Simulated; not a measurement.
# Zn3Pd2O8, RPBE: a self-consistent calculation at fixed positions

Program: an electronic-structure code (development build), plane waves with its own PAW datasets. The cell is a crystal's, with a point defect. It was generated, and needn't be a real material.

## Input

Lengths are in Å, energies in eV and positions fractional. Keys for the starting density, mixing and convergence are left out.

```yaml
crystal:
  lattice:
    - [0.033185, 4.113099, 4.190802]
    - [4.197618, 0.056727, 4.16726]
    - [4.153879, 4.045818, 0.100466]
  atoms:
    - { symbol: Zn, position: [0.510069, 0.491938, 0.506996] }
    - { symbol: Zn, position: [0.50709, 0.498406, 0.000394] }
    - { symbol: Zn, position: [0.492606, 0.990592, 0.501037] }
    - { symbol: Pd, position: [0.8702, 0.893125, 0.870401] }
    - { symbol: Pd, position: [0.127854, 0.135108, 0.12458] }
    - { symbol: O, position: [0.248489, 0.250378, 0.248166] }
    - { symbol: O, position: [0.25095, 0.752068, 0.745264] }
    - { symbol: O, position: [0.250336, 0.253354, 0.75831] }
    - { symbol: O, position: [0.739155, 0.250089, 0.749655] }
    - { symbol: O, position: [0.743821, 0.256204, 0.253461] }
    - { symbol: O, position: [0.751457, 0.745751, 0.751352] }
    - { symbol: O, position: [0.244344, 0.761677, 0.242105] }
    - { symbol: O, position: [0.754181, 0.74292, 0.259315] }
kpoints:
  mp_grid: { grid: [4, 4, 4], shift: [0.0, 0.5, 0.5] }
magnetization:
  spin_polarized: false
scf:
  occupations: { method: fermi_dirac }
  lower_state_search: "off"
hamiltonian:
  pseudopotentials: { kind: paw }
  xc: rpbe
basis:
  ecutwfc: 420
```

## Result

- Free energy: -28469.5472 eV per cell, -2189.9652 eV per atom (its zero depends on the PAW datasets)
- Energy extrapolated to zero smearing: -28469.4178 eV per cell
- Valence electrons: 120
- k-points at the start of the run: 32
- Spin: not polarised

Electrons near each atom are the smooth valence density's integral over a sphere (radii in Å: Zn 1.40, Pd 1.40, O 0.95). The spheres may overlap, only waves up to 11 Å⁻¹ are summed, and the values aren't ionic charges.

| Atom | Electrons |
|---|---|
| Zn 1 | 11.91 |
| Zn 2 | 11.78 |
| Zn 3 | 11.78 |
| Pd 4 | 18.78 |
| Pd 5 | 19.06 |
| O 6 | 5.76 |
| O 7 | 5.78 |
| O 8 | 5.76 |
| O 9 | 5.84 |
| O 10 | 5.76 |
| O 11 | 5.65 |
| O 12 | 5.68 |
| O 13 | 5.68 |

Long-wave Fourier components of the smooth valence density, as its integral over the cell times exp(-iG·r), in electrons:

| h k l | d, Å | Re | Im |
|---|---|---|---|
| 1 1 1 | 4.822 | -11.6 | 2.56 |
| 1 0 0 | 4.771 | -10.2 | 0.78 |
| 0 1 0 | 4.732 | 10.7 | -1.78 |
| 0 0 1 | 4.667 | 10.2 | 0.80 |
| 0 1 1 | 4.159 | -9.24 | -1.01 |
| 1 1 0 | 4.127 | 9.57 | -1.49 |
| 1 0 1 | 4.050 | 8.40 | -1.52 |
| 1 2 1 | 2.957 | -13.9 | 5.93 |
| 2 1 1 | 2.935 | -30.1 | -0.13 |
| 1 -1 0 | 2.906 | 30.0 | -0.66 |
| 1 0 -1 | 2.902 | 30.1 | 0.15 |
| 1 1 2 | 2.897 | -13.8 | -2.20 |
| 0 1 -1 | 2.848 | 13.5 | -2.36 |
| 2 2 1 | 2.519 | -21.4 | 0.46 |

This state isn't known to be the ground state.
